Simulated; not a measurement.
# Yb2Ge4Pd4, r2SCAN: a self-consistent calculation at fixed positions

Program: an electronic-structure code (development build), plane waves with its own PAW datasets. The cell is disordered. It was generated, and needn't be a real material.

## Input

Lengths are in Å, energies in eV and positions fractional. Keys for the starting density, mixing and convergence are left out.

```yaml
crystal:
  lattice:
    - [5.709686, 0.561024, 0.730441]
    - [0.087746, 5.438386, -0.519936]
    - [-0.154925, -0.47353, 6.118532]
  atoms:
    - { symbol: Yb, position: [0.159265, 0.844748, 0.008113] }
    - { symbol: Yb, position: [0.644785, 0.436163, 0.956945] }
    - { symbol: Ge, position: [0.183876, 0.950129, 0.470601] }
    - { symbol: Ge, position: [0.633788, 0.116106, 0.547051] }
    - { symbol: Ge, position: [0.788005, 0.819838, 0.752341] }
    - { symbol: Ge, position: [0.960425, 0.357649, 0.567794] }
    - { symbol: Pd, position: [0.216035, 0.354726, 0.209258] }
    - { symbol: Pd, position: [0.601602, 0.986812, 0.141523] }
    - { symbol: Pd, position: [0.846719, 0.684527, 0.34199] }
    - { symbol: Pd, position: [0.356965, 0.509668, 0.59856] }
kpoints:
  mp_grid: { grid: [3, 4, 3], shift: [0.0, 0.5, 0.0] }
magnetization:
  spin_polarized: false
scf:
  occupations: { method: fermi_dirac }
  lower_state_search: standard
hamiltonian:
  pseudopotentials: { kind: paw }
  xc: r2scan
basis:
  ecutwfc: 500
```

## Result

- Free energy: -72768.0185 eV per cell, -7276.8018 eV per atom (its zero depends on the PAW datasets)
- Energy extrapolated to zero smearing: -72767.8655 eV per cell
- Valence electrons: 176
- k-points at the start of the run: 18
- Spin: not polarised

Electrons near each atom are the smooth valence density's integral over a sphere (radii in Å: Yb 1.40, Ge 1.40, Pd 1.40). The spheres may overlap, only waves up to 11 Å⁻¹ are summed, and the values aren't ionic charges.

| Atom | Electrons |
|---|---|
| Yb 1 | 22.12 |
| Yb 2 | 22.17 |
| Ge 3 | 12.93 |
| Ge 4 | 13.28 |
| Ge 5 | 13.26 |
| Ge 6 | 13.33 |
| Pd 7 | 17.41 |
| Pd 8 | 17.50 |
| Pd 9 | 17.60 |
| Pd 10 | 17.37 |

Long-wave Fourier components of the smooth valence density, as its integral over the cell times exp(-iG·r), in electrons:

| h k l | d, Å | Re | Im |
|---|---|---|---|
| 0 0 1 | 6.008 | -1.20 | -8.40 |
| 1 0 0 | 5.717 | -0.09 | 6.43 |
| 0 1 0 | 5.344 | -5.05 | 10.4 |
| 0 1 -1 | 4.415 | 3.67 | 20.1 |
| 1 0 1 | 4.397 | -24.3 | -2.92 |
| 1 1 0 | 4.158 | 0.54 | 16.9 |
| 1 0 -1 | 3.926 | 0.18 | 8.04 |
| 1 -1 0 | 3.692 | 3.17 | -16.7 |
| 0 1 1 | 3.673 | 2.21 | 1.74 |
| 1 1 -1 | 3.520 | 17.2 | -33.7 |
| 1 -1 1 | 3.469 | -2.03 | -20.9 |
| 1 1 1 | 3.327 | 21.5 | 21.1 |
| 0 0 2 | 3.004 | 30.4 | -19.6 |
| 1 -1 -1 | 2.898 | 2.82 | -25.1 |

This state isn't known to be the ground state.
